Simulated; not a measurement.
# O4Re2Sn, HSE06: a self-consistent calculation at fixed positions

Program: an electronic-structure code (development build), plane waves with its own PAW datasets. The cell is a known structure type with other elements put in, at an estimated volume. It was generated, and needn't be a real material.

## Input

Lengths are in Å, energies in eV and positions fractional. Keys for the starting density, mixing and convergence are left out.

```yaml
crystal:
  lattice:
    - [0.0, 3.607074, 0.0]
    - [3.607074, 0.0, 0.0]
    - [1.803537, 1.803537, -5.5978]
  atoms:
    - { symbol: O, position: [0.153, 0.153, 0.694] }
    - { symbol: O, position: [0.847, 0.847, 0.306] }
    - { symbol: Re, position: [0.353, 0.353, 0.294] }
    - { symbol: Re, position: [0.647, 0.647, 0.706] }
    - { symbol: O, position: [0.0, 0.5, 0.0] }
    - { symbol: O, position: [0.5, 0.0, 0.0] }
    - { symbol: Sn, position: [0.0, 0.0, 0.0] }
kpoints:
  mp_grid: { grid: [4, 4, 2], shift: [0, 0, 0] }
magnetization:
  spin_polarized: false
scf:
  occupations: { method: cold, width: 0.1429 }
hamiltonian:
  pseudopotentials: { kind: paw }
  xc: hse06
basis:
  ecutwfc: 420
```

## Result

The hybrid ran on the mesh above. Its free energy and density were then corrected to a 5×5×3 mesh, by adding the change that a PBE run showed between the two meshes.

- Free energy: -30011.9978 eV per cell, -4287.4283 eV per atom (its zero depends on the PAW datasets)
- Valence electrons: 68
- k-points at the start of the run: 14
- Spin: not polarised

Electrons near each atom are the smooth valence density's integral over a sphere (radii in Å: O 0.95, Re 1.40, Sn 1.40). The spheres may overlap, only waves up to 11 Å⁻¹ are summed, and the values aren't ionic charges.

| Atom | Electrons |
|---|---|
| O 1 | 5.90 |
| O 2 | 5.90 |
| Re 3 | 13.24 |
| Re 4 | 13.24 |
| O 5 | 6.08 |
| O 6 | 6.08 |
| Sn 7 | 16.01 |

Long-wave Fourier components of the smooth valence density, as its integral over the cell times exp(-iG·r), in electrons:

| h k l | d, Å | Re | Im |
|---|---|---|---|
| 0 0 1 | 5.598 | 12.0 | 0.00 |
| 0 1 0 | 3.433 | 3.34 | 0.00 |
| 0 1 1 | 3.433 | 3.35 | 0.00 |
| 1 0 0 | 3.433 | 3.34 | 0.00 |
| 1 0 1 | 3.433 | 3.35 | 0.00 |
| 0 0 2 | 2.799 | -3.23 | 0.00 |
| 0 1 2 | 2.594 | 12.3 | 0.00 |
| 0 1 -1 | 2.594 | 12.3 | 0.00 |
| 1 0 2 | 2.594 | 12.3 | 0.00 |
| 1 0 -1 | 2.594 | 12.3 | 0.00 |
| 1 1 1 | 2.551 | 20.3 | 0.00 |
| 1 -1 0 | 2.551 | 20.3 | 0.00 |
| 1 1 0 | 2.321 | -6.58 | 0.00 |
| 1 1 2 | 2.321 | -6.58 | 0.00 |

This state isn't known to be the ground state.
